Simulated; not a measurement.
# ZnY, PBE: a self-consistent calculation at fixed positions

Program: an electronic-structure code (development build), plane waves with its own PAW datasets. The cell is a known structure type with other elements put in, then strained and with its atoms displaced. It was generated, and needn't be a real material.

## Input

Lengths are in Å, energies in eV and positions fractional. Keys for the starting density, mixing and convergence are left out.

```yaml
crystal:
  lattice:
    - [3.784447, -0.003109, 0.026905]
    - [-0.003109, 3.768859, 0.012309]
    - [0.026905, 0.012309, 3.802514]
  atoms:
    - { symbol: Zn, position: [0.981379, 0.000201, 0.008981] }
    - { symbol: "Y", position: [0.512967, 0.495047, 0.507793] }
kpoints:
  mp_grid: { grid: [5, 5, 5], shift: [0.5, 0.0, 0.5] }
magnetization:
  spin_polarized: false
scf:
  occupations: { method: cold, width: 0.2544 }
  lower_state_search: "off"
hamiltonian:
  pseudopotentials: { kind: paw }
  xc: pbe
basis:
  ecutwfc: 420
```

## Result

- Free energy: -7168.2170 eV per cell, -3584.1085 eV per atom (its zero depends on the PAW datasets)
- Energy extrapolated to zero smearing: -7168.2149 eV per cell
- Valence electrons: 23
- k-points at the start of the run: 63
- Spin: not polarised

Electrons near each atom are the smooth valence density's integral over a sphere (radii in Å: Zn 1.40, Y 1.40). The spheres may overlap, only waves up to 11 Å⁻¹ are summed, and the values aren't ionic charges.

| Atom | Electrons |
|---|---|
| Zn 1 | 11.08 |
| Y 2 | 8.72 |

Long-wave Fourier components of the smooth valence density, as its integral over the cell times exp(-iG·r), in electrons:

| h k l | d, Å | Re | Im |
|---|---|---|---|
| 0 0 1 | 3.802 | 2.95 | -0.22 |
| 1 0 0 | 3.784 | 2.92 | 1.66 |
| 0 1 0 | 3.769 | 2.98 | -0.22 |
| 1 0 1 | 2.701 | 12.4 | -0.11 |
| 0 1 1 | 2.685 | 12.4 | -0.54 |
| 1 -1 0 | 2.673 | 12.2 | 0.43 |
| 1 1 0 | 2.668 | 12.3 | 0.69 |
| 0 1 -1 | 2.668 | 12.3 | 0.79 |
| 1 0 -1 | 2.663 | 12.2 | 1.21 |
| 1 1 1 | 2.199 | 3.33 | 0.75 |
| 1 -1 1 | 2.192 | 3.36 | 0.98 |
| 1 -1 -1 | 2.181 | 3.23 | 1.39 |
| 1 1 -1 | 2.169 | 3.23 | 1.16 |
| 0 0 2 | 1.901 | 8.63 | -0.94 |

This state isn't known to be the ground state.
